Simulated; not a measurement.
# Er, a composed functional: a self-consistent calculation at fixed positions

Program: an electronic-structure code (development build), plane waves with its own PAW datasets. The cell is a known structure type with other elements put in, then strained and with its atoms displaced. It was generated, and needn't be a real material.

## Input

Lengths are in Å, energies in eV and positions fractional. Keys for the starting density, mixing and convergence are left out.

```yaml
crystal:
  lattice:
    - [-1.743427, 1.911416, 1.999928]
    - [1.744201, -1.831243, 1.920529]
    - [1.89385, 1.981666, -1.919755]
  atoms:
    - { symbol: Er, position: [0.971924, 0.992928, 0.978227] }
kpoints:
  mp_grid: { grid: [6, 7, 6], shift: [0.5, 0.5, 0.0] }
magnetization:
  spin_polarized: false
scf:
  occupations: { method: fermi_dirac, width: 0.0171 }
  lower_state_search: "off"
hamiltonian:
  pseudopotentials: { kind: paw }
  xc:
    exchange: { pbe: { weight: 1.0, kappa: 0.848, mu: 0.2578 } }
    correlation: pbe
basis:
  ecutwfc: 420
```

## Result

- Free energy: -12135.6096 eV per cell, -12135.6096 eV per atom (its zero depends on the PAW datasets)
- Energy extrapolated to zero smearing: -12135.5904 eV per cell
- Valence electrons: 22
- k-points at the start of the run: 126
- Spin: not polarised

Electrons near each atom are the smooth valence density's integral over a sphere (radii in Å: Er 1.40). The spheres may overlap, only waves up to 11 Å⁻¹ are summed, and the values aren't ionic charges.

| Atom | Electrons |
|---|---|
| Er 1 | 20.12 |

Long-wave Fourier components of the smooth valence density, as its integral over the cell times exp(-iG·r), in electrons:

| h k l | d, Å | Re | Im |
|---|---|---|---|
| 1 0 0 | 2.816 | 13.7 | 2.44 |
| 0 0 1 | 2.763 | 13.6 | 1.88 |
| 0 1 -1 | 2.702 | 13.5 | -1.25 |
| 1 0 -1 | 2.665 | 13.4 | 0.53 |
| 0 1 0 | 2.660 | 13.4 | 0.59 |
| 1 -1 0 | 2.551 | 12.8 | 1.71 |
| 1 1 -1 | 1.959 | 10.1 | 0.85 |
| 1 -1 1 | 1.940 | 9.64 | 2.65 |
| 1 -1 -1 | 1.815 | 9.16 | -0.04 |
| 1 0 1 | 1.636 | 7.43 | 2.41 |
| 1 1 0 | 1.619 | 7.49 | 1.68 |
| 0 1 -2 | 1.592 | 7.26 | -1.69 |
| 1 1 -2 | 1.578 | 7.33 | -0.39 |
| 2 0 -1 | 1.575 | 7.14 | 1.57 |

This state isn't known to be the ground state.
